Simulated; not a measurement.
# Pt2Ge, PBE: a self-consistent calculation at fixed positions

Program: an electronic-structure code (development build), plane waves with its own PAW datasets. The cell is a known structure type with other elements put in, at an estimated volume. It was generated, and needn't be a real material.

## Input

Lengths are in Å, energies in eV and positions fractional. Keys for the starting density, mixing and convergence are left out.

```yaml
crystal:
  lattice:
    - [0.0, 4.071902, 0.0]
    - [4.071902, 0.0, 0.0]
    - [2.035951, 2.035951, -3.07507]
  atoms:
    - { symbol: Pt, position: [0.75, 0.25, 0.5] }
    - { symbol: Pt, position: [0.25, 0.75, 0.5] }
    - { symbol: Ge, position: [0.0, 0.0, 0.0] }
kpoints:
  mp_grid: { grid: [5, 5, 6], shift: [0.5, 0.5, 0.0] }
magnetization:
  spin_polarized: false
scf:
  occupations: { method: fermi_dirac }
  lower_state_search: "off"
hamiltonian:
  pseudopotentials: { kind: paw }
  xc: pbe
basis:
  ecutwfc: 420
```

## Result

- Free energy: -29342.1715 eV per cell, -9780.7238 eV per atom (its zero depends on the PAW datasets)
- Energy extrapolated to zero smearing: -29342.1541 eV per cell
- Valence electrons: 50
- k-points at the start of the run: 48
- Spin: not polarised

Electrons near each atom are the smooth valence density's integral over a sphere (radii in Å: Pt 1.40, Ge 1.40). The spheres may overlap, only waves up to 11 Å⁻¹ are summed, and the values aren't ionic charges.

| Atom | Electrons |
|---|---|
| Pt 1 | 17.08 |
| Pt 2 | 17.08 |
| Ge 3 | 13.44 |

Long-wave Fourier components of the smooth valence density, as the integral over the cell of the density times exp(-iG·r), in electrons:

| h k l | d, Å | Re | Im |
|---|---|---|---|
| 0 1 0 | 3.395 | 10.2 | 0.00 |
| 0 1 1 | 3.395 | 10.2 | 0.00 |
| 1 0 0 | 3.395 | 10.2 | 0.00 |
| 1 0 1 | 3.395 | 10.2 | 0.00 |
| 0 0 1 | 3.075 | -12.4 | 0.00 |
| 1 1 1 | 2.879 | -11.4 | 0.00 |
| 1 -1 0 | 2.879 | -11.4 | 0.00 |
| 1 1 0 | 2.102 | 21.4 | 0.00 |
| 1 1 2 | 2.102 | 21.4 | 0.00 |
| 1 -1 1 | 2.102 | 21.4 | 0.00 |
| 1 -1 -1 | 2.102 | 21.4 | 0.00 |
| 0 2 1 | 2.036 | 20.6 | 0.00 |
| 2 0 1 | 2.036 | 20.6 | 0.00 |
| 0 1 2 | 1.831 | 6.68 | 0.00 |

This state isn't known to be the ground state.
